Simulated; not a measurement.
# CoS4W2, PBE with spin-orbit coupling: a self-consistent calculation at fixed positions

Program: an electronic-structure code (development build), plane waves with its own PAW datasets. The cell is a known structure type with other elements put in, at an estimated volume. It was generated, and needn't be a real material.

## Input

Lengths are in Å, energies in eV and positions fractional. Keys for the starting density, mixing and convergence are left out.

```yaml
crystal:
  lattice:
    - [0.0, 3.30722, 0.0]
    - [3.728752, -1.65361, 5.209724]
    - [2.87711, 0.0, -5.209724]
  atoms:
    - { symbol: Co, position: [0.0, 0.0, 0.0] }
    - { symbol: S, position: [0.3622, 0.7244, 0.0228] }
    - { symbol: S, position: [0.6378, 0.2756, 0.9772] }
    - { symbol: S, position: [0.1045, 0.209, 0.4411] }
    - { symbol: S, position: [0.8955, 0.791, 0.5589] }
    - { symbol: W, position: [0.2569, 0.5138, 0.3095] }
    - { symbol: W, position: [0.7431, 0.4862, 0.6905] }
kpoints:
  mp_grid: { grid: [6, 3, 4], shift: [0.0, 0.5, 0.0] }
magnetization:
  noncollinear: true
  spin_orbit: true
scf:
  occupations: { method: gaussian, width: 0.1406 }
hamiltonian:
  pseudopotentials: { kind: paw_fr }
  xc: pbe
basis:
  ecutwfc: 420
```

## Result

- Free energy: -29556.7642 eV per cell, -4222.3949 eV per atom (its zero depends on the PAW datasets)
- Energy extrapolated to zero smearing: -29556.7387 eV per cell
- Valence electrons: 69
- k-points at the start of the run: 38
- Spin: spinor wavefunctions, with every site's spin moment under 0.01 μB

Electrons near each atom are the smooth valence density's integral over a sphere (radii in Å: Co 1.39, S 1.32, W 1.40). The spheres may overlap, only waves up to 11 Å⁻¹ are summed, and the values aren't ionic charges.

| Atom | Electrons |
|---|---|
| Co 1 | 16.67 |
| S 2 | 5.49 |
| S 3 | 5.49 |
| S 4 | 5.62 |
| S 5 | 5.62 |
| W 6 | 12.59 |
| W 7 | 12.59 |

Long-wave Fourier components of the smooth valence density, as its integral over the cell times exp(-iG·r), in electrons:

| h k l | d, Å | Re | Im |
|---|---|---|---|
| 0 1 0 | 5.783 | -6.51 | 0.00 |
| 0 0 1 | 5.372 | 7.58 | 0.00 |
| 0 1 -1 | 5.210 | 19.8 | 0.00 |
| 0 1 1 | 3.292 | 16.8 | 0.00 |
| 0 2 -1 | 3.181 | 10.3 | 0.00 |
| 1 0 0 | 3.180 | 13.1 | 0.00 |
| 1 -1 0 | 3.180 | 13.1 | 0.00 |
| 0 1 -2 | 2.974 | 19.2 | 0.00 |
| 0 2 0 | 2.891 | 17.3 | 0.00 |
| 1 0 -1 | 2.890 | 20.5 | 0.00 |
| 1 -1 1 | 2.890 | 20.5 | 0.00 |
| 0 0 2 | 2.686 | 9.78 | 0.00 |
| 0 2 -2 | 2.605 | -5.49 | 0.00 |
| 1 0 1 | 2.604 | -6.19 | 0.00 |

A later search on this cell and these settings reached a state 23 meV per atom lower, so the state above isn't the ground state.
